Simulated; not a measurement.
# Pb3Tl, HSE06 with spin-orbit coupling: a self-consistent calculation at fixed positions

Program: an electronic-structure code (development build), plane waves with its own PAW datasets. The cell is a known structure type with other elements put in, then strained and with its atoms displaced. It was generated, and needn't be a real material.

## Input

Lengths are in Å, energies in eV and positions fractional. Keys for the starting density, mixing and convergence are left out.

```yaml
crystal:
  lattice:
    - [4.90331, 0.005321, 0.024732]
    - [0.005321, 4.893735, 0.073116]
    - [0.024732, 0.073116, 4.891428]
  atoms:
    - { symbol: Pb, position: [0.99848, 0.494151, 0.501324] }
    - { symbol: Pb, position: [0.494028, 0.004482, 0.511262] }
    - { symbol: Pb, position: [0.503206, 0.489004, 0.002201] }
    - { symbol: Tl, position: [0.992218, 0.994155, 0.997386] }
kpoints:
  mp_grid: { grid: [2, 2, 2], shift: [0, 0, 0] }
magnetization:
  noncollinear: true
  spin_orbit: true
scf:
  occupations: { method: fermi_dirac }
hamiltonian:
  pseudopotentials: { kind: paw_fr }
  xc: hse06
basis:
  ecutwfc: 420
```

## Result

The hybrid ran on the mesh above. Its free energy and density were then corrected to a 4×4×4 mesh, by adding the change that a PBE run showed between the two meshes.

- Free energy: -47219.0451 eV per cell, -11804.7613 eV per atom (its zero depends on the PAW datasets)
- Valence electrons: 55
- k-points at the start of the run: 8
- Spin: spinor wavefunctions, with every site's spin moment under 0.01 μB

Electrons near each atom are the smooth valence density's integral over a sphere (radii in Å: Pb 1.40, Tl 1.40). The spheres may overlap, only waves up to 11 Å⁻¹ are summed, and the values aren't ionic charges.

| Atom | Electrons |
|---|---|
| Pb 1 | 12.01 |
| Pb 2 | 12.01 |
| Pb 3 | 12.01 |
| Tl 4 | 11.29 |

Long-wave Fourier components of the smooth valence density, as its integral over the cell times exp(-iG·r), in electrons:

| h k l | d, Å | Re | Im |
|---|---|---|---|
| 1 0 0 | 4.903 | -0.76 | 0.40 |
| 0 1 0 | 4.892 | -0.73 | -1.07 |
| 0 0 1 | 4.890 | -0.73 | 0.86 |
| 0 1 1 | 3.511 | -0.57 | 1.05 |
| 1 0 1 | 3.480 | -0.62 | 0.51 |
| 1 1 0 | 3.466 | -0.64 | 0.62 |
| 1 -1 0 | 3.460 | -0.62 | -1.00 |
| 1 0 -1 | 3.445 | -0.66 | 1.08 |
| 0 1 -1 | 3.408 | -0.58 | -0.52 |
| 1 1 1 | 2.866 | 27.9 | 0.75 |
| 1 -1 -1 | 2.843 | 27.6 | 0.27 |
| 1 -1 1 | 2.806 | 27.2 | -0.81 |
| 1 1 -1 | 2.791 | 27.0 | 1.80 |
| 2 0 0 | 2.452 | 22.9 | 0.84 |

This state isn't known to be the ground state.
